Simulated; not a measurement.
# BaAg2S2, a composed functional: a self-consistent calculation at fixed positions

Program: an electronic-structure code (development build), plane waves with its own PAW datasets. The cell is strained, with displaced atoms. It was generated, and needn't be a real material.

## Input

Lengths are in Å, energies in eV and positions fractional. Keys for the starting density, mixing and convergence are left out.

```yaml
crystal:
  lattice:
    - [4.404621, -0.014887, 0.001809]
    - [-2.215203, 3.859374, -0.020583]
    - [0.002967, -0.037271, 7.269203]
  atoms:
    - { symbol: Ba, position: [0.04397, 0.024072, 0.01977] }
    - { symbol: Ag, position: [0.301904, 0.692079, 0.629428] }
    - { symbol: Ag, position: [0.690031, 0.310923, 0.441372] }
    - { symbol: S, position: [0.465333, 0.652125, 0.254103] }
    - { symbol: S, position: [0.680581, 0.35506, 0.736468] }
kpoints:
  mp_grid: { grid: [5, 5, 3], shift: [0.0, 0.5, 0.0] }
magnetization:
  spin_polarized: false
scf:
  occupations: { method: gaussian, width: 0.0159 }
  lower_state_search: "off"
hamiltonian:
  pseudopotentials: { kind: paw }
  xc: { exchange: { pbe: 0.44, b88: 0.56 }, correlation: pbe }
basis:
  ecutwfc: 420
```

## Result

- Free energy: -22975.9068 eV per cell, -4595.1814 eV per atom (its zero depends on the PAW datasets)
- Energy extrapolated to zero smearing: -22975.9068 eV per cell
- Valence electrons: 60
- k-points at the start of the run: 38
- Spin: not polarised

Electrons near each atom are the smooth valence density's integral over a sphere (radii in Å: Ba 1.40, Ag 1.40, S 1.32). The spheres may overlap, only waves up to 11 Å⁻¹ are summed, and the values aren't ionic charges.

| Atom | Electrons |
|---|---|
| Ba 1 | 7.41 |
| Ag 2 | 18.05 |
| Ag 3 | 18.25 |
| S 4 | 5.32 |
| S 5 | 5.54 |

Long-wave Fourier components of the smooth valence density, as the integral over the cell of the density times exp(-iG·r), in electrons:

| h k l | d, Å | Re | Im |
|---|---|---|---|
| 0 0 1 | 7.269 | -21.1 | 5.41 |
| 0 1 0 | 3.852 | -10.2 | -0.47 |
| 1 -1 0 | 3.835 | -17.1 | -1.18 |
| 1 0 0 | 3.813 | -10.4 | 0.89 |
| 0 0 2 | 3.635 | 7.25 | -6.20 |
| 0 1 -1 | 3.418 | 21.3 | 4.89 |
| 1 -1 1 | 3.400 | 16.9 | -4.92 |
| 0 1 1 | 3.389 | 3.64 | 0.27 |
| 1 -1 -1 | 3.384 | 24.7 | 9.81 |
| 1 0 -1 | 3.382 | 1.54 | -4.20 |
| 1 0 1 | 3.370 | 22.0 | -4.36 |
| 0 1 -2 | 2.657 | -15.4 | -9.72 |
| 1 -1 2 | 2.646 | 9.20 | -3.96 |
| 1 0 -2 | 2.636 | 20.2 | 6.07 |

This state isn't known to be the ground state.
